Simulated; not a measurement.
# B2Ba2Zn2, r2SCAN: a self-consistent calculation at fixed positions

Program: an electronic-structure code (development build), plane waves with its own PAW datasets. The cell is a known structure type with other elements put in, at an estimated volume. It was generated, and needn't be a real material.

## Input

Lengths are in Å, energies in eV and positions fractional. Keys for the starting density, mixing and convergence are left out.

```yaml
crystal:
  lattice:
    - [4.264718, 0.0, 0.0]
    - [-2.132359, 3.693359, 0.0]
    - [0.0, 0.0, 9.238468]
  atoms:
    - { symbol: B, position: [0.3333, 0.6667, 0.25] }
    - { symbol: B, position: [0.6666, 0.3333, 0.75] }
    - { symbol: Ba, position: [0.0, 0.0, 0.0] }
    - { symbol: Ba, position: [0.0, 0.0, 0.5] }
    - { symbol: Zn, position: [0.3333, 0.6667, 0.75] }
    - { symbol: Zn, position: [0.6666, 0.3333, 0.25] }
kpoints:
  mp_grid: { grid: [5, 5, 2], shift: [0.0, 0.0, 0.5] }
magnetization:
  spin_polarized: false
scf:
  occupations: { method: fermi_dirac }
  lower_state_search: "off"
hamiltonian:
  pseudopotentials: { kind: paw }
  xc: r2scan
basis:
  ecutwfc: 500
```

## Result

- Free energy: -18891.1562 eV per cell, -3148.5260 eV per atom (its zero depends on the PAW datasets)
- Energy extrapolated to zero smearing: -18891.0653 eV per cell
- Valence electrons: 50
- k-points at the start of the run: 9
- Spin: not polarised

Electrons near each atom are the smooth valence density's integral over a sphere (radii in Å: B 1.15, Ba 1.40, Zn 1.40). The spheres may overlap, only waves up to 11 Å⁻¹ are summed, and the values aren't ionic charges.

| Atom | Electrons |
|---|---|
| B 1 | 2.28 |
| B 2 | 2.28 |
| Ba 3 | 7.36 |
| Ba 4 | 7.36 |
| Zn 5 | 11.21 |
| Zn 6 | 11.21 |

Long-wave Fourier components of the smooth valence density, as its integral over the cell times exp(-iG·r), in electrons:

| h k l | d, Å | Re | Im |
|---|---|---|---|
| 0 0 2 | 4.619 | -12.9 | 0.00 |
| 0 1 0 | 3.693 | -1.72 | 0.00 |
| 1 0 0 | 3.693 | -1.73 | 0.00 |
| 1 -1 0 | 3.693 | -1.73 | 0.00 |
| 0 1 1 | 3.429 | -12.7 | 0.00 |
| 0 1 -1 | 3.429 | 12.7 | 0.00 |
| 1 0 1 | 3.429 | 12.7 | 0.00 |
| 1 0 -1 | 3.429 | -12.7 | 0.00 |
| 1 -1 1 | 3.429 | -12.7 | 0.00 |
| 1 -1 -1 | 3.429 | 12.7 | 0.00 |
| 0 1 2 | 2.885 | 15.8 | 0.00 |
| 0 1 -2 | 2.885 | 15.8 | 0.00 |
| 1 0 2 | 2.885 | 15.8 | 0.00 |
| 1 0 -2 | 2.885 | 15.8 | 0.00 |

This state isn't known to be the ground state.
